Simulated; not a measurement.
# Ga2B2O6, a composed functional: a self-consistent calculation at fixed positions

Program: an electronic-structure code (development build), plane waves with its own PAW datasets. The cell is strained, with displaced atoms. It was generated, and needn't be a real material.

## Input

Lengths are in Å, energies in eV and positions fractional. Keys for the starting density, mixing and convergence are left out.

```yaml
crystal:
  lattice:
    - [2.419026, 4.061373, -0.02693]
    - [-2.280211, 3.981228, -0.061081]
    - [-0.01091, -2.733483, 4.831883]
  atoms:
    - { symbol: Ga, position: [0.952839, 0.019876, 0.007345] }
    - { symbol: Ga, position: [0.542452, 0.462231, 0.495563] }
    - { symbol: B, position: [0.244929, 0.266556, 0.744999] }
    - { symbol: B, position: [0.763358, 0.731141, 0.248939] }
    - { symbol: O, position: [0.548666, 0.981341, 0.760712] }
    - { symbol: O, position: [0.205332, 0.584016, 0.757441] }
    - { symbol: O, position: [0.948252, 0.257151, 0.74833] }
    - { symbol: O, position: [0.461697, 0.026699, 0.283121] }
    - { symbol: O, position: [0.769308, 0.476751, 0.263175] }
    - { symbol: O, position: [0.095827, 0.740824, 0.262439] }
kpoints:
  mp_grid: { grid: [5, 5, 4], shift: [0.0, 0.5, 0.5] }
magnetization:
  spin_polarized: false
scf:
  occupations: { method: fermi_dirac }
  lower_state_search: "off"
hamiltonian:
  pseudopotentials: { kind: paw }
  xc: { exchange: { b88: 0.37, pbe: 0.63 }, correlation: lyp }
basis:
  ecutwfc: 420
```

## Result

- Free energy: -11301.2386 eV per cell, -1130.1239 eV per atom (its zero depends on the PAW datasets)
- Energy extrapolated to zero smearing: -11301.2386 eV per cell
- Valence electrons: 68
- k-points at the start of the run: 50
- Spin: not polarised

Electrons near each atom are the smooth valence density's integral over a sphere (radii in Å: Ga 1.40, B 1.15, O 0.95). The spheres may overlap, only waves up to 11 Å⁻¹ are summed, and the values aren't ionic charges.

| Atom | Electrons |
|---|---|
| Ga 1 | 12.68 |
| Ga 2 | 12.44 |
| B 3 | 5.18 |
| B 4 | 5.50 |
| O 5 | 5.93 |
| O 6 | 5.92 |
| O 7 | 5.88 |
| O 8 | 5.86 |
| O 9 | 6.13 |
| O 10 | 5.78 |

Long-wave Fourier components of the smooth valence density, as its integral over the cell times exp(-iG·r), in electrons:

| h k l | d, Å | Re | Im |
|---|---|---|---|
| 0 0 1 | 4.801 | -1.48 | -0.63 |
| 1 0 0 | 3.961 | 1.38 | 4.77 |
| 1 1 -1 | 3.893 | 2.63 | 3.32 |
| 0 1 0 | 3.826 | -0.02 | -1.97 |
| 1 0 -1 | 3.572 | 13.2 | -0.95 |
| 0 1 -1 | 3.530 | 10.5 | 0.56 |
| 1 1 0 | 3.477 | 11.7 | 1.37 |
| 1 0 1 | 2.713 | 20.9 | 1.15 |
| 1 1 -2 | 2.712 | 22.5 | 3.36 |
| 0 1 1 | 2.643 | 22.2 | 1.54 |
| 0 0 2 | 2.401 | -8.19 | 3.21 |
| 0 1 -2 | 2.364 | 1.17 | -3.88 |
| 2 1 -1 | 2.363 | 7.80 | 2.38 |
| 1 0 -2 | 2.358 | -1.71 | 7.33 |

This state isn't known to be the ground state.
